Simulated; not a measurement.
# PtCoF6, r2SCAN with spin-orbit coupling: a self-consistent calculation at fixed positions

Program: an electronic-structure code (development build), plane waves with its own PAW datasets. The cell is strained, with displaced atoms. It was generated, and needn't be a real material.

## Input

Lengths are in Å, energies in eV and positions fractional. Keys for the starting density, mixing and convergence are left out.

```yaml
crystal:
  lattice:
    - [4.79129, -0.074864, 0.038417]
    - [-2.460479, 4.31423, -0.002829]
    - [0.078592, -2.833782, 4.41911]
  atoms:
    - { symbol: Pt, position: [0.002327, 0.98827, 0.017271] }
    - { symbol: Co, position: [0.540346, 0.99044, 0.447001] }
    - { symbol: F, position: [0.268942, 0.897619, 0.75819] }
    - { symbol: F, position: [0.863719, 0.110743, 0.740221] }
    - { symbol: F, position: [0.60263, 0.516636, 0.778068] }
    - { symbol: F, position: [0.845774, 0.200553, 0.289934] }
    - { symbol: F, position: [0.115884, 0.894004, 0.237626] }
    - { symbol: F, position: [0.330213, 0.445104, 0.276784] }
kpoints:
  mp_grid: { grid: [5, 5, 4], shift: [0.0, 0.0, 0.5] }
magnetization:
  noncollinear: true
  spin_orbit: true
scf:
  occupations: { method: fermi_dirac, width: 0.0405 }
hamiltonian:
  pseudopotentials: { kind: paw_fr }
  xc: r2scan
basis:
  ecutwfc: 500
```

## Result

- Free energy: -22490.8904 eV per cell, -2811.3613 eV per atom (its zero depends on the PAW datasets)
- Energy extrapolated to zero smearing: -22490.8685 eV per cell
- Valence electrons: 77
- k-points at the start of the run: 50
- Spin: spinor wavefunctions, with every site's spin moment under 0.01 μB

Electrons near each atom are the smooth valence density's integral over a sphere (radii in Å: Pt 1.40, Co 1.39, F 0.96). The spheres may overlap, only waves up to 11 Å⁻¹ are summed, and the values aren't ionic charges.

| Atom | Electrons |
|---|---|
| Pt 1 | 19.44 |
| Co 2 | 17.06 |
| F 3 | 6.80 |
| F 4 | 6.77 |
| F 5 | 6.80 |
| F 6 | 6.99 |
| F 7 | 7.07 |
| F 8 | 6.95 |

Long-wave Fourier components of the smooth valence density, as the integral over the cell of the density times exp(-iG·r), in electrons:

| h k l | d, Å | Re | Im |
|---|---|---|---|
| 0 0 1 | 4.429 | -1.07 | -5.75 |
| 0 1 -1 | 4.060 | 3.39 | 6.04 |
| 1 -1 0 | 4.023 | 2.78 | 4.57 |
| 1 0 0 | 3.959 | 2.79 | 1.17 |
| 0 1 0 | 3.609 | 29.7 | -1.90 |
| 1 -1 1 | 3.588 | 30.1 | -6.38 |
| 1 0 -1 | 3.477 | 28.0 | -0.63 |
| 0 1 -2 | 2.613 | 12.0 | 1.65 |
| 1 0 1 | 2.610 | 14.3 | -6.04 |
| 1 -1 -1 | 2.601 | 15.8 | -8.89 |
| 1 -2 1 | 2.483 | 7.98 | -3.33 |
| 1 1 -1 | 2.417 | 7.87 | -6.12 |
| 2 -1 0 | 2.395 | 3.18 | -4.54 |
| 0 1 1 | 2.265 | -5.25 | -0.45 |

A later search on this cell and these settings reached a lower state, so the state above isn't the ground state.
